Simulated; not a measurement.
# Mo4B4Co4, r2SCAN: a self-consistent calculation at fixed positions

Program: an electronic-structure code (development build), plane waves with its own PAW datasets. The cell matches entry 2105413 of the Crystallography Open Database, at 0.961 times its volume per atom.

## Input

Lengths are in Å, energies in eV and positions fractional. Keys for the starting density, mixing and convergence are left out.

```yaml
crystal:
  lattice:
    - [5.66590089, 0.0, 0.0]
    - [0.0, 3.18972159, 0.0]
    - [0.0, 0.0, 6.54721938]
  atoms:
    - { symbol: Mo, position: [0.0271, 0.25, 0.1733] }
    - { symbol: Mo, position: [0.4729, 0.75, 0.6733] }
    - { symbol: Mo, position: [0.5271, 0.25, 0.3267] }
    - { symbol: Mo, position: [0.9729, 0.75, 0.8267] }
    - { symbol: B, position: [0.2705, 0.25, 0.8614] }
    - { symbol: B, position: [0.2295, 0.75, 0.3614] }
    - { symbol: B, position: [0.7705, 0.25, 0.6386] }
    - { symbol: B, position: [0.7295, 0.75, 0.1386] }
    - { symbol: Co, position: [0.1478, 0.25, 0.5556] }
    - { symbol: Co, position: [0.3522, 0.75, 0.0556] }
    - { symbol: Co, position: [0.6478, 0.25, 0.9444] }
    - { symbol: Co, position: [0.8522, 0.75, 0.4444] }
kpoints:
  mp_grid: { grid: [3, 6, 3], shift: [0.0, 0.5, 0.0] }
magnetization:
  spin_polarized: false
scf:
  occupations: { method: fermi_dirac, width: 0.0189 }
  lower_state_search: "off"
hamiltonian:
  pseudopotentials: { kind: paw }
  xc: r2scan
basis:
  ecutwfc: 500
```

## Result

- Free energy: -41027.1283 eV per cell, -3418.9274 eV per atom (its zero depends on the PAW datasets)
- Energy extrapolated to zero smearing: -41027.1263 eV per cell
- Valence electrons: 136
- k-points at the start of the run: 12
- Spin: not polarised

Electrons near each atom are the smooth valence density's integral over a sphere (radii in Å: Mo 1.40, B 1.15, Co 1.39). The spheres may overlap, only waves up to 11 Å⁻¹ are summed, and the values aren't ionic charges.

| Atom | Electrons |
|---|---|
| Mo 1 | 13.08 |
| Mo 2 | 13.08 |
| Mo 3 | 13.08 |
| Mo 4 | 13.08 |
| B 5 | 3.21 |
| B 6 | 3.21 |
| B 7 | 3.21 |
| B 8 | 3.21 |
| Co 9 | 17.75 |
| Co 10 | 17.75 |
| Co 11 | 17.75 |
| Co 12 | 17.75 |

Long-wave Fourier components of the smooth valence density, as its integral over the cell times exp(-iG·r), in electrons:

| h k l | d, Å | Re | Im |
|---|---|---|---|
| 1 0 1 | 4.284 | -14.7 | 0.00 |
| 1 0 -1 | 4.284 | -14.7 | 0.00 |
| 0 0 2 | 3.274 | 20.2 | 0.00 |
| 0 1 1 | 2.868 | -5.09 | 0.00 |
| 0 1 -1 | 2.868 | 5.09 | 0.00 |
| 1 0 2 | 2.834 | -24.3 | 0.00 |
| 1 0 -2 | 2.834 | 24.3 | 0.00 |
| 2 0 0 | 2.833 | 8.39 | 0.00 |
| 2 0 1 | 2.600 | 6.75 | 0.00 |
| 2 0 -1 | 2.600 | -6.75 | 0.00 |
| 1 1 1 | 2.558 | 30.1 | 0.00 |
| 1 1 -1 | 2.558 | 30.1 | 0.00 |
| 1 -1 1 | 2.558 | -30.1 | 0.00 |
| 1 -1 -1 | 2.558 | -30.1 | 0.00 |

This state isn't known to be the ground state.
